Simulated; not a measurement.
# La2Zn8, r2SCAN: a self-consistent calculation at fixed positions

Program: an electronic-structure code (development build), plane waves with its own PAW datasets. The cell is a known structure type with other elements put in, at an estimated volume, with no exact symmetry. It was generated, and needn't be a real material.

## Input

Lengths are in Å, energies in eV and positions fractional. Keys for the starting density, mixing and convergence are left out.

```yaml
crystal:
  lattice:
    - [3.24323679, 4.99816834, 0.04072686]
    - [3.32795813, -5.05025609, -0.08861692]
    - [0.04624387, -0.07678753, -6.02183401]
  atoms:
    - { symbol: La, position: [0.725638, 0.278234, 0.730025] }
    - { symbol: La, position: [0.256735, 0.728162, 0.261929] }
    - { symbol: Zn, position: [0.155858, 0.847203, 0.739968] }
    - { symbol: Zn, position: [0.843768, 0.14995, 0.23881] }
    - { symbol: Zn, position: [0.398942, 0.614821, 0.753455] }
    - { symbol: Zn, position: [0.609734, 0.386069, 0.247718] }
    - { symbol: Zn, position: [0.219558, 0.209038, 0.003868] }
    - { symbol: Zn, position: [0.786668, 0.786533, 0.50003] }
    - { symbol: Zn, position: [0.780602, 0.799697, 0.983214] }
    - { symbol: Zn, position: [0.205575, 0.204346, 0.491891] }
kpoints:
  mp_grid: { grid: [4, 3, 3], shift: [0.5, 0.0, 0.0] }
magnetization:
  spin_polarized: false
scf:
  occupations: { method: fermi_dirac }
  lower_state_search: "off"
hamiltonian:
  pseudopotentials: { kind: paw }
  xc: r2scan
basis:
  ecutwfc: 500
```

## Result

- Free energy: -39138.1729 eV per cell, -3913.8173 eV per atom (its zero depends on the PAW datasets)
- Energy extrapolated to zero smearing: -39138.0881 eV per cell
- Valence electrons: 118
- k-points at the start of the run: 18
- Spin: not polarised

Electrons near each atom are the smooth valence density's integral over a sphere (radii in Å: La 1.40, Zn 1.40). The spheres may overlap, only waves up to 11 Å⁻¹ are summed, and the values aren't ionic charges.

| Atom | Electrons |
|---|---|
| La 1 | 8.14 |
| La 2 | 8.11 |
| Zn 3 | 11.53 |
| Zn 4 | 11.53 |
| Zn 5 | 11.38 |
| Zn 6 | 11.36 |
| Zn 7 | 11.31 |
| Zn 8 | 11.37 |
| Zn 9 | 11.31 |
| Zn 10 | 11.35 |

Long-wave Fourier components of the smooth valence density, as its integral over the cell times exp(-iG·r), in electrons:

| h k l | d, Å | Re | Im |
|---|---|---|---|
| 0 0 1 | 6.020 | -1.25 | 0.30 |
| 0 1 0 | 5.539 | 5.32 | 0.19 |
| 1 0 0 | 5.458 | 2.97 | 0.52 |
| 1 -1 0 | 5.022 | 23.9 | -0.66 |
| 0 1 1 | 4.131 | -18.1 | -1.32 |
| 1 0 -1 | 4.047 | -15.9 | 1.52 |
| 1 0 1 | 4.040 | 13.3 | -0.39 |
| 0 1 -1 | 4.024 | 19.1 | -0.85 |
| 1 -1 -1 | 3.906 | -0.86 | 1.18 |
| 1 -1 1 | 3.809 | 2.80 | 2.85 |
| 1 1 0 | 3.285 | 13.2 | -0.41 |
| 0 0 2 | 3.010 | -7.64 | -0.28 |
| 1 -2 0 | 3.003 | 5.87 | 0.59 |
| 2 -1 0 | 2.964 | -0.32 | 0.19 |

This state isn't known to be the ground state.
